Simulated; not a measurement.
# Ir4Sb4Se4, PBEsol: a self-consistent calculation at fixed positions

Program: an electronic-structure code (development build), plane waves with its own PAW datasets. The cell is a known structure type with other elements put in, at an estimated volume. It was generated, and needn't be a real material.

## Input

Lengths are in Å, energies in eV and positions fractional. Keys for the starting density, mixing and convergence are left out.

```yaml
crystal:
  lattice:
    - [6.141516, 0.0, 0.0]
    - [0.0, 6.141516, 0.0]
    - [0.0, 0.0, 6.141516]
  atoms:
    - { symbol: Ir, position: [0.9933, 0.2612, 0.0022] }
    - { symbol: Ir, position: [0.0067, 0.7388, 0.5022] }
    - { symbol: Ir, position: [0.5067, 0.2612, 0.5022] }
    - { symbol: Ir, position: [0.4933, 0.7388, 0.0022] }
    - { symbol: Sb, position: [0.3776, 0.6276, 0.3776] }
    - { symbol: Sb, position: [0.6224, 0.3724, 0.8776] }
    - { symbol: Sb, position: [0.1224, 0.6276, 0.8776] }
    - { symbol: Sb, position: [0.8776, 0.3724, 0.3776] }
    - { symbol: Se, position: [0.6224, 0.8724, 0.6224] }
    - { symbol: Se, position: [0.3776, 0.1276, 0.1224] }
    - { symbol: Se, position: [0.8776, 0.8724, 0.1224] }
    - { symbol: Se, position: [0.1224, 0.1276, 0.6224] }
kpoints:
  mp_grid: { grid: [3, 3, 3], shift: [0.0, 0.0, 0.0] }
magnetization:
  spin_polarized: false
scf:
  occupations: { method: fermi_dirac }
  lower_state_search: "off"
hamiltonian:
  pseudopotentials: { kind: paw }
  xc: pbesol
basis:
  ecutwfc: 420
```

## Result

- Free energy: -94530.1905 eV per cell, -7877.5159 eV per atom (its zero depends on the PAW datasets)
- Energy extrapolated to zero smearing: -94530.1878 eV per cell
- Valence electrons: 192
- k-points at the start of the run: 8
- Spin: not polarised

Electrons near each atom are the smooth valence density's integral over a sphere (radii in Å: Ir 1.40, Sb 1.40, Se 1.40). The spheres may overlap, only waves up to 11 Å⁻¹ are summed, and the values aren't ionic charges.

| Atom | Electrons |
|---|---|
| Ir 1 | 16.27 |
| Ir 2 | 16.27 |
| Ir 3 | 16.27 |
| Ir 4 | 16.27 |
| Sb 5 | 13.46 |
| Sb 6 | 13.46 |
| Sb 7 | 13.46 |
| Sb 8 | 13.46 |
| Se 9 | 15.12 |
| Se 10 | 15.12 |
| Se 11 | 15.12 |
| Se 12 | 15.12 |

Long-wave Fourier components of the smooth valence density, as the integral over the cell of the density times exp(-iG·r), in electrons:

| h k l | d, Å | Re | Im |
|---|---|---|---|
| 0 1 0 | 6.141 | -0.16 | 0.00 |
| 1 1 0 | 4.343 | -1.21 | 0.00 |
| 1 -1 0 | 4.343 | 1.21 | 0.00 |
| 1 1 1 | 3.546 | 2.07 | -13.3 |
| 1 1 -1 | 3.546 | -2.07 | -13.3 |
| 1 -1 1 | 3.546 | -2.07 | 13.3 |
| 1 -1 -1 | 3.546 | 2.07 | 13.3 |
| 0 0 2 | 3.071 | 43.5 | -9.16 |
| 0 2 0 | 3.071 | -43.0 | 0.00 |
| 2 0 0 | 3.071 | 43.4 | 0.00 |
| 0 1 2 | 2.747 | -2.64 | -51.0 |
| 0 1 -2 | 2.747 | -2.64 | 51.0 |
| 1 2 0 | 2.747 | -51.4 | 0.00 |
| 1 -2 0 | 2.747 | 51.4 | 0.00 |

This state isn't known to be the ground state.
